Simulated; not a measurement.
# K4, a composed functional: a self-consistent calculation at fixed positions

Program: an electronic-structure code (development build), plane waves with its own PAW datasets. The cell is a known structure type with other elements put in, at an estimated volume, with no exact symmetry. It was generated, and needn't be a real material.

## Input

Lengths are in Å, energies in eV and positions fractional. Keys for the starting density, mixing and convergence are left out.

```yaml
crystal:
  lattice:
    - [-2.71442426, 2.71441421, 5.42881635]
    - [2.71438003, -2.71437199, 5.42877313]
    - [2.7143931, 2.71438405, 0.0]
  atoms:
    - { symbol: K, position: [0.048198, 0.005753, 0.964045] }
    - { symbol: K, position: [0.042044, 0.465559, 0.58579] }
    - { symbol: K, position: [0.549543, 0.990474, 0.536189] }
    - { symbol: K, position: [0.558192, 0.521606, 0.047689] }
kpoints:
  mp_grid: { grid: [2, 2, 3], shift: [0, 0, 0] }
magnetization:
  spin_polarized: false
scf:
  occupations: { method: fermi_dirac }
hamiltonian:
  pseudopotentials: { kind: paw }
  xc: { exchange: pbe, correlation: pbe, exx: { coeff: 0.203 } }
basis:
  ecutwfc: 420
```

## Result

The hybrid ran on the mesh above. Its free energy and density were then corrected to a 3×3×5 mesh, by adding the change that a PBE run showed between the two meshes.

- Free energy: -6152.6664 eV per cell, -1538.1666 eV per atom (its zero depends on the PAW datasets)
- Valence electrons: 36
- k-points at the start of the run: 8
- Spin: not polarised

Electrons near each atom are the smooth valence density's integral over a sphere (radii in Å: K 1.40). The spheres may overlap, only waves up to 11 Å⁻¹ are summed, and the values aren't ionic charges.

| Atom | Electrons |
|---|---|
| K 1 | 7.87 |
| K 2 | 7.87 |
| K 3 | 7.87 |
| K 4 | 7.87 |

Long-wave Fourier components of the smooth valence density, as its integral over the cell times exp(-iG·r), in electrons:

| h k l | d, Å | Re | Im |
|---|---|---|---|
| 1 0 0 | 6.269 | 0.26 | 0.78 |
| 0 1 0 | 6.269 | 0.23 | -0.42 |
| 1 1 0 | 5.429 | -1.04 | -3.64 |
| 1 -1 0 | 3.839 | 0.70 | 1.95 |
| 0 0 1 | 3.839 | 0.58 | 3.94 |
| 2 1 0 | 3.274 | 0.25 | -0.33 |
| 1 0 -1 | 3.274 | -0.54 | -4.26 |
| 1 0 1 | 3.274 | 2.00 | 4.00 |
| 0 1 1 | 3.274 | 0.20 | 2.47 |
| 1 2 0 | 3.274 | 0.69 | 3.14 |
| 0 1 -1 | 3.274 | -1.36 | -0.10 |
| 2 0 0 | 3.134 | 16.8 | -12.0 |
| 1 1 -1 | 3.134 | 19.2 | -1.49 |
| 1 1 1 | 3.134 | 17.7 | -9.56 |

This state isn't known to be the ground state.
